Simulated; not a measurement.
# PdPb, PBE: a self-consistent calculation at fixed positions

Program: an electronic-structure code (development build), plane waves with its own PAW datasets. The system is an isolated atom, molecule or cluster in a periodic box.

## Input

Lengths are in Å, energies in eV and positions fractional. Keys for the starting density, mixing and convergence are left out.

```yaml
crystal:
  lattice:
    - [8.974739, 0.0, 0.0]
    - [0.0, 10.922835, 0.0]
    - [0.0, 0.0, 10.443818]
  atoms:
    - { symbol: Pd, position: [0.703177, 0.106732, 0.174379] }
    - { symbol: Pb, position: [0.835583, 0.836385, 0.02494] }
kpoints:
  mp_grid: { grid: [1, 1, 1], shift: [0.0, 0.0, 0.0] }
magnetization:
  spin_polarized: false
scf:
  occupations: { method: fermi_dirac }
  lower_state_search: "off"
hamiltonian:
  pseudopotentials: { kind: paw }
  xc: pbe
basis:
  ecutwfc: 420
```

## Result

- Free energy: -18873.5822 eV per cell, -9436.7911 eV per atom (its zero depends on the PAW datasets)
- Energy extrapolated to zero smearing: -18873.4207 eV per cell
- Valence electrons: 32
- k-points at the start of the run: 1
- Spin: not polarised

Electrons near each atom are the smooth valence density's integral over a sphere (radii in Å: Pd 1.40, Pb 1.40). The spheres may overlap, only waves up to 11 Å⁻¹ are summed, and the values aren't ionic charges.

| Atom | Electrons |
|---|---|
| Pd 1 | 16.90 |
| Pb 2 | 11.80 |

Long-wave Fourier components of the smooth valence density, as its integral over the cell times exp(-iG·r), in electrons:

| h k l | d, Å | Re | Im |
|---|---|---|---|
| 0 1 0 | 10.923 | 20.5 | 0.31 |
| 0 0 1 | 10.444 | 20.8 | -17.5 |
| 1 0 0 | 8.975 | 1.56 | 27.4 |
| 0 1 1 | 7.549 | 4.74 | -7.21 |
| 0 1 -1 | 7.549 | 19.9 | 18.4 |
| 1 1 0 | 6.934 | 0.36 | 26.1 |
| 1 -1 0 | 6.934 | -1.58 | 9.62 |
| 1 0 1 | 6.807 | 19.5 | 20.7 |
| 1 0 -1 | 6.807 | -11.8 | 14.2 |
| 1 1 1 | 5.777 | 12.1 | 12.4 |
| 1 1 -1 | 5.777 | -17.4 | 21.1 |
| 1 -1 1 | 5.777 | 13.4 | 14.1 |
| 1 -1 -1 | 5.777 | -3.05 | -5.52 |
| 0 2 0 | 5.461 | -1.41 | -5.50 |

This state isn't known to be the ground state.
